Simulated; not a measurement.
# Ru4Al2Nb2, PBE: a self-consistent calculation at fixed positions

Program: an electronic-structure code (development build), plane waves with its own PAW datasets. The cell is strained, with displaced atoms. It was generated, and needn't be a real material.

## Input

Lengths are in Å, energies in eV and positions fractional. Keys for the starting density, mixing and convergence are left out.

```yaml
crystal:
  lattice:
    - [-2.852986, -0.079721, 2.953847]
    - [2.950016, -0.155779, 3.050877]
    - [-0.076058, 6.168023, -0.2355]
  atoms:
    - { symbol: Ru, position: [0.013726, 0.51198, 0.254546] }
    - { symbol: Ru, position: [0.499438, 0.032765, 0.751366] }
    - { symbol: Ru, position: [0.996973, 0.480608, 0.737871] }
    - { symbol: Ru, position: [0.502156, 0.996804, 0.249308] }
    - { symbol: Al, position: [0.034664, 0.006736, 0.010231] }
    - { symbol: Al, position: [0.494913, 0.465676, 0.497144] }
    - { symbol: Nb, position: [0.991741, 0.979758, 0.492405] }
    - { symbol: Nb, position: [0.473857, 0.506629, 0.008142] }
kpoints:
  mp_grid: { grid: [5, 4, 3], shift: [0.0, 0.5, 0.5] }
magnetization:
  spin_polarized: false
scf:
  occupations: { method: fermi_dirac }
  lower_state_search: "off"
hamiltonian:
  pseudopotentials: { kind: paw }
  xc: pbe
basis:
  ecutwfc: 420
```

## Result

- Free energy: -33696.9196 eV per cell, -4212.1150 eV per atom (its zero depends on the PAW datasets)
- Energy extrapolated to zero smearing: -33696.8997 eV per cell
- Valence electrons: 96
- k-points at the start of the run: 30
- Spin: not polarised

Electrons near each atom are the smooth valence density's integral over a sphere (radii in Å: Ru 1.40, Al 1.40, Nb 1.40). The spheres may overlap, only waves up to 11 Å⁻¹ are summed, and the values aren't ionic charges.

| Atom | Electrons |
|---|---|
| Ru 1 | 15.76 |
| Ru 2 | 15.61 |
| Ru 3 | 15.60 |
| Ru 4 | 15.76 |
| Al 5 | 2.84 |
| Al 6 | 2.93 |
| Nb 7 | 11.97 |
| Nb 8 | 11.91 |

Long-wave Fourier components of the smooth valence density, as the integral over the cell of the density times exp(-iG·r), in electrons:

| h k l | d, Å | Re | Im |
|---|---|---|---|
| 0 0 1 | 6.153 | -1.31 | -1.27 |
| 0 1 0 | 4.233 | -0.17 | -1.68 |
| 1 0 0 | 4.102 | 0.03 | -2.06 |
| 0 1 -1 | 3.610 | -17.7 | -0.28 |
| 1 0 -1 | 3.471 | -14.1 | -1.87 |
| 0 1 1 | 3.377 | -7.74 | -0.61 |
| 1 0 1 | 3.358 | -15.8 | -1.82 |
| 0 0 2 | 3.076 | -24.5 | -0.98 |
| 1 1 0 | 2.994 | -23.8 | 4.16 |
| 1 -1 0 | 2.900 | -23.4 | 0.08 |
| 1 1 -1 | 2.778 | -0.08 | -0.04 |
| 1 -1 1 | 2.647 | 1.99 | 1.23 |
| 1 1 1 | 2.615 | 1.68 | -0.80 |
| 1 -1 -1 | 2.599 | -0.65 | 1.82 |

This state isn't known to be the ground state.
